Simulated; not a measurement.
# HoPt3, a composed functional: a self-consistent calculation at fixed positions

Program: an electronic-structure code (development build), plane waves with its own PAW datasets. The cell is a known structure type with other elements put in, then strained and with its atoms displaced. It was generated, and needn't be a real material.

## Input

Lengths are in Å, energies in eV and positions fractional. Keys for the starting density, mixing and convergence are left out.

```yaml
crystal:
  lattice:
    - [4.213413, -0.008129, -0.025947]
    - [-0.008129, 4.271532, -0.089979]
    - [-0.025947, -0.089979, 4.072168]
  atoms:
    - { symbol: Ho, position: [0.992422, 0.015977, 0.018426] }
    - { symbol: Pt, position: [0.074667, 0.59551, 0.551678] }
    - { symbol: Pt, position: [0.465107, 0.023169, 0.488471] }
    - { symbol: Pt, position: [0.40889, 0.53394, 0.968441] }
kpoints:
  mp_grid: { grid: [4, 4, 5], shift: [0.5, 0.5, 0.5] }
magnetization:
  spin_polarized: false
scf:
  occupations: { method: fermi_dirac, width: 0.0408 }
  lower_state_search: "off"
hamiltonian:
  pseudopotentials: { kind: paw }
  xc: { exchange: { rpw86: 0.27, slater: 0.73 }, correlation: lda }
basis:
  ecutwfc: 420
```

## Result

- Free energy: -48293.0712 eV per cell, -12073.2678 eV per atom (its zero depends on the PAW datasets)
- Energy extrapolated to zero smearing: -48292.9658 eV per cell
- Valence electrons: 75
- k-points at the start of the run: 40
- Spin: not polarised

Electrons near each atom are the smooth valence density's integral over a sphere (radii in Å: Ho 1.40, Pt 1.40). The spheres may overlap, only waves up to 11 Å⁻¹ are summed, and the values aren't ionic charges.

| Atom | Electrons |
|---|---|
| Ho 1 | 19.26 |
| Pt 2 | 17.43 |
| Pt 3 | 17.05 |
| Pt 4 | 17.30 |

Long-wave Fourier components of the smooth valence density, as its integral over the cell times exp(-iG·r), in electrons:

| h k l | d, Å | Re | Im |
|---|---|---|---|
| 0 1 0 | 4.269 | 5.16 | 7.12 |
| 1 0 0 | 4.213 | 3.62 | -15.9 |
| 0 0 1 | 4.069 | 2.97 | 4.14 |
| 0 1 -1 | 3.011 | 3.49 | 3.99 |
| 1 -1 0 | 3.005 | 0.21 | 4.33 |
| 1 1 0 | 2.992 | 7.65 | 11.8 |
| 1 0 -1 | 2.946 | 3.35 | 1.30 |
| 1 0 1 | 2.909 | 8.38 | 2.27 |
| 0 1 1 | 2.884 | -1.76 | -10.3 |
| 1 1 -1 | 2.457 | 35.3 | -3.75 |
| 1 -1 1 | 2.442 | 32.6 | 9.59 |
| 1 -1 -1 | 2.393 | 33.4 | 13.7 |
| 1 1 1 | 2.367 | 27.6 | -4.39 |
| 0 2 0 | 2.134 | 25.7 | -13.6 |

This state isn't known to be the ground state.
